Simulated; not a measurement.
# Re4Si4, r2SCAN: a self-consistent calculation at fixed positions

Program: an electronic-structure code (development build), plane waves with its own PAW datasets. The cell is a slab in vacuum. It was generated, and needn't be a real material.

## Input

Lengths are in Å, energies in eV and positions fractional. Keys for the starting density, mixing and convergence are left out.

```yaml
crystal:
  lattice:
    - [4.697397, 0.0, 0.0]
    - [-0.057781, -4.713228, 0.0]
    - [0.0, 0.0, 20.79741806]
  atoms:
    - { symbol: Re, position: [0.1292, 0.867895, 0.58711972] }
    - { symbol: Re, position: [0.353459, 0.140292, 0.47673833] }
    - { symbol: Re, position: [0.636616, 0.634283, 0.52608366] }
    - { symbol: Re, position: [0.877663, 0.352636, 0.41311001] }
    - { symbol: Si, position: [0.83105, 0.160459, 0.51894678] }
    - { symbol: Si, position: [0.659098, 0.851693, 0.40870458] }
    - { symbol: Si, position: [0.331426, 0.333918, 0.59129542] }
    - { symbol: Si, position: [0.149171, 0.655636, 0.47941681] }
kpoints:
  mp_grid: { grid: [4, 4, 1], shift: [0.0, 0.5, 0.0] }
magnetization:
  spin_polarized: false
scf:
  occupations: { method: fermi_dirac }
  lower_state_search: "off"
hamiltonian:
  pseudopotentials: { kind: paw }
  xc: r2scan
efield:
  axis: 3
  dipole_correction: true
basis:
  ecutwfc: 500
```

## Result

- Free energy: -46072.8248 eV per cell, -5759.1031 eV per atom (its zero depends on the PAW datasets)
- Energy extrapolated to zero smearing: -46072.6973 eV per cell
- Valence electrons: 76
- k-points at the start of the run: 8
- Spin: not polarised

Electrons near each atom are the smooth valence density's integral over a sphere (radii in Å: Re 1.40, Si 1.40). The spheres may overlap, only waves up to 11 Å⁻¹ are summed, and the values aren't ionic charges.

| Atom | Electrons |
|---|---|
| Re 1 | 13.70 |
| Re 2 | 13.96 |
| Re 3 | 13.90 |
| Re 4 | 13.73 |
| Si 5 | 4.14 |
| Si 6 | 3.43 |
| Si 7 | 3.57 |
| Si 8 | 4.07 |

Long-wave Fourier components of the smooth valence density, as the integral over the cell of the density times exp(-iG·r), in electrons:

| h k l | d, Å | Re | Im |
|---|---|---|---|
| 0 0 1 | 20.797 | -68.8 | 0.24 |
| 0 0 2 | 10.399 | 50.0 | -0.43 |
| 0 0 3 | 6.933 | -26.9 | 0.54 |
| 0 0 4 | 5.199 | 7.01 | -0.57 |
| 0 1 0 | 4.713 | 0.70 | -1.20 |
| 1 0 0 | 4.697 | 1.69 | -0.70 |
| 0 1 1 | 4.597 | -9.61 | 5.19 |
| 0 1 -1 | 4.597 | 8.53 | -3.03 |
| 1 0 1 | 4.582 | 7.31 | 0.28 |
| 1 0 -1 | 4.582 | -7.18 | 1.02 |
| 0 1 2 | 4.293 | 16.0 | -7.20 |
| 0 1 -2 | 4.293 | -15.7 | 5.63 |
| 1 0 2 | 4.281 | -15.6 | 0.17 |
| 1 0 -2 | 4.281 | 6.33 | -1.20 |

This state isn't known to be the ground state.
